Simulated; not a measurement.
# NdO3V, r2SCAN50: a self-consistent calculation at fixed positions

Program: an electronic-structure code (development build), plane waves with its own PAW datasets. The cell matches entry 4124859 of the Crystallography Open Database, at 0.979 times its volume per atom.

## Input

Lengths are in Å, energies in eV and positions fractional. Keys for the starting density, mixing and convergence are left out.

```yaml
crystal:
  lattice:
    - [3.862375, 0.0, 0.0]
    - [0.0, 3.862375, 0.0]
    - [0.0, 0.0, 3.862375]
  atoms:
    - { symbol: Nd, position: [0.0, 0.0, 0.0], spin: 3.0 }
    - { symbol: O, position: [0.5, 0.5, 0.0] }
    - { symbol: O, position: [0.0, 0.5, 0.5] }
    - { symbol: O, position: [0.5, 0.0, 0.5] }
    - { symbol: V, position: [0.5, 0.5, 0.5], spin: -2.0 }
kpoints:
  mp_grid: { grid: [5, 5, 5], shift: [0, 0, 0] }
magnetization:
  spin_polarized: true
scf:
  occupations: { method: cold, width: 0.178 }
hamiltonian:
  pseudopotentials: { kind: paw }
  xc: r2scan50
basis:
  ecutwfc: 500
```

## Result

- Free energy: -11969.0587 eV per cell, -2393.8117 eV per atom (its zero depends on the PAW datasets)
- Energy extrapolated to zero smearing: -11969.0587 eV per cell
- Valence electrons: 45
- k-points at the start of the run: 10
- Spin: collinear
- Total spin moment of the cell: about 1.0 μB

Electrons near each atom are the smooth valence density's integral over a sphere (radii in Å: Nd 1.40, O 0.95, V 1.40). The spheres may overlap, only waves up to 11 Å⁻¹ are summed, and the values aren't ionic charges. The spin moments are the program's own, from other spheres that don't overlap.

| Atom | Electrons | Spin moment, μB |
|---|---|---|
| Nd 1 | 11.15 | 2.98 |
| O 2 | 5.86 | -0.04 |
| O 3 | 5.86 | -0.04 |
| O 4 | 5.86 | -0.04 |
| V 5 | 13.48 | -1.51 |

Long-wave Fourier components of the smooth valence density, as the integral over the cell of the density times exp(-iG·r), in electrons:

| h k l | d, Å | Re | Im |
|---|---|---|---|
| 0 0 1 | 3.862 | -6.44 | 0.00 |
| 0 1 0 | 3.862 | -6.44 | 0.00 |
| 1 0 0 | 3.862 | -6.44 | 0.00 |
| 0 1 1 | 2.731 | 9.11 | 0.00 |
| 0 1 -1 | 2.731 | 9.00 | 0.00 |
| 1 0 1 | 2.731 | 9.01 | 0.00 |
| 1 0 -1 | 2.731 | 9.11 | 0.00 |
| 1 1 0 | 2.731 | 9.01 | 0.00 |
| 1 -1 0 | 2.731 | 9.11 | 0.00 |
| 1 1 1 | 2.230 | 8.28 | 0.00 |
| 1 1 -1 | 2.230 | 8.27 | 0.00 |
| 1 -1 1 | 2.230 | 8.27 | 0.00 |
| 1 -1 -1 | 2.230 | 8.17 | 0.00 |
| 0 0 2 | 1.931 | 17.1 | 0.00 |

This state isn't known to be the ground state. A hybrid can settle in a wrong state on a partly filled d or f shell, so these values are doubtful.
